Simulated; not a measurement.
# Ge2Cd2P4Cl, PBE: a self-consistent calculation at fixed positions

Program: an electronic-structure code (development build), plane waves with its own PAW datasets. The cell is a crystal's, with a point defect. It was generated, and needn't be a real material.

## Input

Lengths are in Å, energies in eV and positions fractional. Keys for the starting density, mixing and convergence are left out.

```yaml
crystal:
  lattice:
    - [-0.027536, 6.200044, -0.020322]
    - [5.98407, -0.027536, 0.063707]
    - [2.918507, 3.105317, -5.620293]
  atoms:
    - { symbol: Ge, position: [0.501455, 0.516899, 0.021356] }
    - { symbol: Ge, position: [0.238712, 0.746486, 0.507304] }
    - { symbol: Cd, position: [0.999009, 0.001776, 0.001751] }
    - { symbol: Cd, position: [0.771729, 0.244931, 0.493296] }
    - { symbol: P, position: [0.377353, 0.426115, 0.720527] }
    - { symbol: P, position: [0.572747, 0.095247, 0.271395] }
    - { symbol: P, position: [0.889024, 0.820039, 0.756479] }
    - { symbol: P, position: [0.163084, 0.610011, 0.272478] }
    - { symbol: Cl, position: [0.998047, 0.456867, 0.056383] }
kpoints:
  mp_grid: { grid: [4, 4, 3], shift: [0.5, 0.5, 0.5] }
magnetization:
  spin_polarized: false
scf:
  occupations: { method: fermi_dirac }
  lower_state_search: "off"
hamiltonian:
  pseudopotentials: { kind: paw }
  xc: pbe
total_charge: 2
basis:
  ecutwfc: 420
```

## Result

- Free energy: -29212.9290 eV per cell, -3245.8810 eV per atom (its zero depends on the PAW datasets)
- Energy extrapolated to zero smearing: -29212.8463 eV per cell
- Valence electrons: 93
- k-points at the start of the run: 24
- Spin: not polarised

Electrons near each atom are the smooth valence density's integral over a sphere (radii in Å: Ge 1.40, Cd 1.40, P 1.39, Cl 1.28). The spheres may overlap, only waves up to 11 Å⁻¹ are summed, and the values aren't ionic charges.

| Atom | Electrons |
|---|---|
| Ge 1 | 12.73 |
| Ge 2 | 13.14 |
| Cd 3 | 18.54 |
| Cd 4 | 18.63 |
| P 5 | 4.12 |
| P 6 | 4.20 |
| P 7 | 4.32 |
| P 8 | 4.37 |
| Cl 9 | 6.20 |

Long-wave Fourier components of the smooth valence density, as its integral over the cell times exp(-iG·r), in electrons:

| h k l | d, Å | Re | Im |
|---|---|---|---|
| 0 0 1 | 5.641 | 3.66 | -3.99 |
| 1 0 1 | 5.448 | 8.12 | -3.02 |
| 1 0 0 | 5.418 | 12.9 | 3.69 |
| 0 1 0 | 5.333 | -1.15 | -3.70 |
| 0 1 1 | 5.240 | -2.23 | 6.65 |
| 1 -1 0 | 4.324 | -4.86 | 5.00 |
| 1 1 1 | 4.286 | -5.31 | -2.13 |
| 1 -1 1 | 3.465 | 47.5 | 8.53 |
| 1 1 0 | 3.430 | 44.9 | 5.46 |
| 1 -1 -1 | 3.400 | 44.4 | -8.27 |
| 1 1 2 | 3.395 | 45.0 | -11.2 |
| 1 0 2 | 3.225 | 8.04 | 5.38 |
| 0 1 -1 | 3.215 | 3.04 | 2.77 |
| 1 0 -1 | 3.206 | 5.18 | -3.92 |

This state isn't known to be the ground state.
